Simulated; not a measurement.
# B3BiO6, PBE: a self-consistent calculation at fixed positions

Program: an electronic-structure code (development build), plane waves with its own PAW datasets. The cell is a slab in vacuum. It was generated, and needn't be a real material.

## Input

Lengths are in Å, energies in eV and positions fractional. Keys for the starting density, mixing and convergence are left out.

```yaml
crystal:
  lattice:
    - [4.337008, 0.0, 0.0]
    - [1.317229, 6.492511, 0.0]
    - [0.0, 0.0, 13.496143]
  atoms:
    - { symbol: B, position: [0.570938, 0.589956, 0.264412] }
    - { symbol: B, position: [0.35249, 0.339024, 0.13945] }
    - { symbol: B, position: [0.983494, 0.773821, 0.295742] }
    - { symbol: Bi, position: [0.029826, 0.003373, 0.043838] }
    - { symbol: O, position: [0.477849, 0.513874, 0.163325] }
    - { symbol: O, position: [0.866814, 0.626375, 0.255883] }
    - { symbol: O, position: [0.287818, 0.192815, 0.200762] }
    - { symbol: O, position: [0.511417, 0.888947, 0.021929] }
    - { symbol: O, position: [0.312915, 0.763316, 0.295202] }
    - { symbol: O, position: [0.241897, 0.329168, 0.035308] }
kpoints:
  mp_grid: { grid: [4, 3, 1], shift: [0.0, 0.0, 0.0] }
magnetization:
  spin_polarized: false
scf:
  occupations: { method: fermi_dirac }
  lower_state_search: "off"
hamiltonian:
  pseudopotentials: { kind: paw }
  xc: pbe
basis:
  ecutwfc: 420
```

## Result

- Free energy: -16264.8100 eV per cell, -1626.4810 eV per atom (its zero depends on the PAW datasets)
- Energy extrapolated to zero smearing: -16264.6814 eV per cell
- Valence electrons: 60
- k-points at the start of the run: 7
- Spin: not polarised

Electrons near each atom are the smooth valence density's integral over a sphere (radii in Å: B 1.15, Bi 1.40, O 0.95). The spheres may overlap, only waves up to 11 Å⁻¹ are summed, and the values aren't ionic charges.

| Atom | Electrons |
|---|---|
| B 1 | 4.31 |
| B 2 | 4.90 |
| B 3 | 4.27 |
| Bi 4 | 12.53 |
| O 5 | 5.84 |
| O 6 | 6.05 |
| O 7 | 5.72 |
| O 8 | 5.48 |
| O 9 | 5.85 |
| O 10 | 5.58 |

Long-wave Fourier components of the smooth valence density, as the integral over the cell of the density times exp(-iG·r), in electrons:

| h k l | d, Å | Re | Im |
|---|---|---|---|
| 0 0 1 | 13.496 | 29.4 | -36.0 |
| 0 0 2 | 6.748 | -0.98 | -16.3 |
| 0 1 0 | 6.492 | 4.18 | 4.62 |
| 0 1 1 | 5.851 | 15.8 | -1.13 |
| 0 1 -1 | 5.851 | 4.39 | -11.8 |
| 0 1 2 | 4.679 | 6.90 | -8.87 |
| 0 1 -2 | 4.679 | 26.3 | -6.49 |
| 0 0 3 | 4.499 | 11.6 | 0.42 |
| 1 0 0 | 4.250 | -1.01 | -14.3 |
| 1 0 1 | 4.054 | -7.27 | -5.43 |
| 1 0 -1 | 4.054 | 8.87 | -10.8 |
| 1 1 0 | 3.933 | 0.21 | -4.09 |
| 1 1 1 | 3.776 | -2.16 | -1.63 |
| 1 1 -1 | 3.776 | 1.86 | -1.49 |

This state isn't known to be the ground state.
